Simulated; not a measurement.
# Ag2Si2Lu, r2SCAN: a self-consistent calculation at fixed positions

Program: an electronic-structure code (development build), plane waves with its own PAW datasets. The cell is a known structure type with other elements put in, then strained and with its atoms displaced. It was generated, and needn't be a real material.

## Input

Lengths are in Å, energies in eV and positions fractional. Keys for the starting density, mixing and convergence are left out.

```yaml
crystal:
  lattice:
    - [-0.088408, 4.15894, 0.034494]
    - [4.364968, -0.088408, -0.131217]
    - [2.298, 1.993279, -5.117889]
  atoms:
    - { symbol: Ag, position: [0.734938, 0.246601, 0.500492] }
    - { symbol: Ag, position: [0.225431, 0.756845, 0.535767] }
    - { symbol: Si, position: [0.349304, 0.367172, 0.238851] }
    - { symbol: Si, position: [0.667007, 0.633521, 0.733619] }
    - { symbol: Lu, position: [0.011718, 0.034064, 0.971622] }
kpoints:
  mp_grid: { grid: [5, 5, 4], shift: [0.5, 0.0, 0.0] }
magnetization:
  spin_polarized: false
scf:
  occupations: { method: fermi_dirac, width: 0.1067 }
  lower_state_search: "off"
hamiltonian:
  pseudopotentials: { kind: paw }
  xc: r2scan
basis:
  ecutwfc: 500
```

## Result

- Free energy: -31229.8540 eV per cell, -6245.9708 eV per atom (its zero depends on the PAW datasets)
- Energy extrapolated to zero smearing: -31229.8261 eV per cell
- Valence electrons: 71
- k-points at the start of the run: 51
- Spin: not polarised

Electrons near each atom are the smooth valence density's integral over a sphere (radii in Å: Ag 1.40, Si 1.40, Lu 1.40). The spheres may overlap, only waves up to 11 Å⁻¹ are summed, and the values aren't ionic charges.

| Atom | Electrons |
|---|---|
| Ag 1 | 18.45 |
| Ag 2 | 18.55 |
| Si 3 | 3.44 |
| Si 4 | 3.82 |
| Lu 5 | 22.71 |

Long-wave Fourier components of the smooth valence density, as its integral over the cell times exp(-iG·r), in electrons:

| h k l | d, Å | Re | Im |
|---|---|---|---|
| 0 0 1 | 5.062 | -11.1 | 7.47 |
| 0 1 1 | 4.093 | 12.6 | -0.42 |
| 0 1 0 | 3.916 | 17.4 | -4.19 |
| 1 0 0 | 3.865 | 18.2 | -1.22 |
| 1 0 1 | 3.825 | 18.5 | 1.93 |
| 1 -1 0 | 3.070 | -5.98 | -1.16 |
| 1 1 1 | 2.947 | -6.06 | -1.80 |
| 0 1 2 | 2.750 | 23.0 | 1.09 |
| 1 -1 -1 | 2.690 | 37.8 | 5.06 |
| 1 0 -1 | 2.639 | 13.3 | -4.89 |
| 1 0 2 | 2.601 | 11.4 | 4.91 |
| 0 1 -1 | 2.592 | 17.1 | -5.87 |
| 1 1 2 | 2.582 | 37.4 | -1.34 |
| 1 -1 1 | 2.564 | 37.0 | 5.35 |

This state isn't known to be the ground state.
